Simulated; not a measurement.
# Ir2Ti2, a composed functional: a self-consistent calculation at fixed positions

Program: an electronic-structure code (development build), plane waves with its own PAW datasets. The cell is a known structure type with other elements put in, at an estimated volume. It was generated, and needn't be a real material.

## Input

Lengths are in Å, energies in eV and positions fractional. Keys for the starting density, mixing and convergence are left out.

```yaml
crystal:
  lattice:
    - [3.93808428, 0.0, 0.0]
    - [0.0, 3.93808428, 0.0]
    - [0.0, 0.0, 3.77200293]
  atoms:
    - { symbol: Ir, position: [0.5, 0.5, 0.0] }
    - { symbol: Ir, position: [0.0, 0.0, 0.0] }
    - { symbol: Ti, position: [0.0, 0.5, 0.5] }
    - { symbol: Ti, position: [0.5, 0.0, 0.5] }
kpoints:
  mp_grid: { grid: [5, 5, 5], shift: [0.5, 0.5, 0.5] }
magnetization:
  spin_polarized: false
scf:
  occupations: { method: fermi_dirac }
  lower_state_search: "off"
hamiltonian:
  pseudopotentials: { kind: paw }
  xc: { exchange: { pbe: 0.52, rpbe: 0.48 }, correlation: lyp }
basis:
  ecutwfc: 420
```

## Result

- Free energy: -28863.2829 eV per cell, -7215.8207 eV per atom (its zero depends on the PAW datasets)
- Energy extrapolated to zero smearing: -28863.1977 eV per cell
- Valence electrons: 58
- k-points at the start of the run: 18
- Spin: not polarised

Electrons near each atom are the smooth valence density's integral over a sphere (radii in Å: Ir 1.40, Ti 1.40). The spheres may overlap, only waves up to 11 Å⁻¹ are summed, and the values aren't ionic charges.

| Atom | Electrons |
|---|---|
| Ir 1 | 16.20 |
| Ir 2 | 16.20 |
| Ti 3 | 11.24 |
| Ti 4 | 11.24 |

Long-wave Fourier components of the smooth valence density, as its integral over the cell times exp(-iG·r), in electrons:

| h k l | d, Å | Re | Im |
|---|---|---|---|
| 0 0 1 | 3.772 | 6.89 | 0.00 |
| 1 1 0 | 2.785 | 4.71 | 0.00 |
| 1 -1 0 | 2.785 | 4.71 | 0.00 |
| 1 1 1 | 2.240 | 24.7 | 0.00 |
| 1 1 -1 | 2.240 | 24.7 | 0.00 |
| 1 -1 1 | 2.240 | 24.7 | 0.00 |
| 1 -1 -1 | 2.240 | 24.7 | 0.00 |
| 0 2 0 | 1.969 | 20.4 | 0.00 |
| 2 0 0 | 1.969 | 20.4 | 0.00 |
| 0 0 2 | 1.886 | 18.8 | 0.00 |
| 0 2 1 | 1.746 | 0.57 | 0.00 |
| 0 2 -1 | 1.746 | 0.57 | 0.00 |
| 2 0 1 | 1.746 | 0.57 | 0.00 |
| 2 0 -1 | 1.746 | 0.57 | 0.00 |

This state isn't known to be the ground state.
